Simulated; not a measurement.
# Mg4Ge4Ba2, PBE: a self-consistent calculation at fixed positions

Program: an electronic-structure code (development build), plane waves with its own PAW datasets. The cell is strained, with displaced atoms. It was generated, and needn't be a real material.

## Input

Lengths are in Å, energies in eV and positions fractional. Keys for the starting density, mixing and convergence are left out.

```yaml
crystal:
  lattice:
    - [-2.413141, 2.415395, 5.843867]
    - [4.80802, -0.003741, -0.005985]
    - [2.405659, 7.186048, -5.822164]
  atoms:
    - { symbol: Mg, position: [0.12332, 0.23451, 0.620725] }
    - { symbol: Mg, position: [0.645098, 0.306223, 0.105611] }
    - { symbol: Mg, position: [0.400673, 0.76382, 0.902138] }
    - { symbol: Mg, position: [0.886862, 0.718252, 0.370113] }
    - { symbol: Ge, position: [0.141723, 0.411372, 0.31474] }
    - { symbol: Ge, position: [0.589064, 0.374246, 0.783013] }
    - { symbol: Ge, position: [0.436757, 0.636603, 0.208871] }
    - { symbol: Ge, position: [0.833839, 0.62083, 0.649133] }
    - { symbol: Ba, position: [0.009506, 0.970202, 0.980302] }
    - { symbol: Ba, position: [0.524372, 0.967943, 0.538999] }
kpoints:
  mp_grid: { grid: [3, 4, 2], shift: [0.0, 0.0, 0.5] }
magnetization:
  spin_polarized: false
scf:
  occupations: { method: fermi_dirac }
  lower_state_search: "off"
hamiltonian:
  pseudopotentials: { kind: paw }
  xc: pbe
basis:
  ecutwfc: 420
```

## Result

- Free energy: -36776.8281 eV per cell, -3677.6828 eV per atom (its zero depends on the PAW datasets)
- Energy extrapolated to zero smearing: -36776.7586 eV per cell
- Valence electrons: 116
- k-points at the start of the run: 12
- Spin: not polarised

Electrons near each atom are the smooth valence density's integral over a sphere (radii in Å: Mg 1.40, Ge 1.40, Ba 1.40). The spheres may overlap, only waves up to 11 Å⁻¹ are summed, and the values aren't ionic charges.

| Atom | Electrons |
|---|---|
| Mg 1 | 8.82 |
| Mg 2 | 8.83 |
| Mg 3 | 8.85 |
| Mg 4 | 8.84 |
| Ge 5 | 12.90 |
| Ge 6 | 13.05 |
| Ge 7 | 12.93 |
| Ge 8 | 13.08 |
| Ba 9 | 7.36 |
| Ba 10 | 7.46 |

Long-wave Fourier components of the smooth valence density, as the integral over the cell of the density times exp(-iG·r), in electrons:

| h k l | d, Å | Re | Im |
|---|---|---|---|
| 0 0 1 | 8.865 | -5.03 | 1.07 |
| 1 0 0 | 6.058 | -7.60 | 5.05 |
| 1 0 -1 | 5.835 | -3.93 | 1.47 |
| 1 -1 -1 | 4.449 | -28.3 | -2.93 |
| 1 0 1 | 4.447 | -30.1 | -5.00 |
| 0 1 0 | 4.442 | -25.7 | 5.02 |
| 0 0 2 | 4.433 | -16.8 | -5.29 |
| 1 -1 0 | 4.234 | 8.01 | -2.10 |
| 0 1 1 | 4.225 | 10.2 | 6.61 |
| 1 0 -2 | 4.191 | -3.11 | -2.69 |
| 1 -1 -2 | 3.761 | 0.65 | 1.62 |
| 0 1 -1 | 3.758 | -1.81 | -7.64 |
| 1 -1 1 | 3.400 | 16.0 | 3.18 |
| 0 1 2 | 3.395 | 17.4 | 4.20 |

This state isn't known to be the ground state.
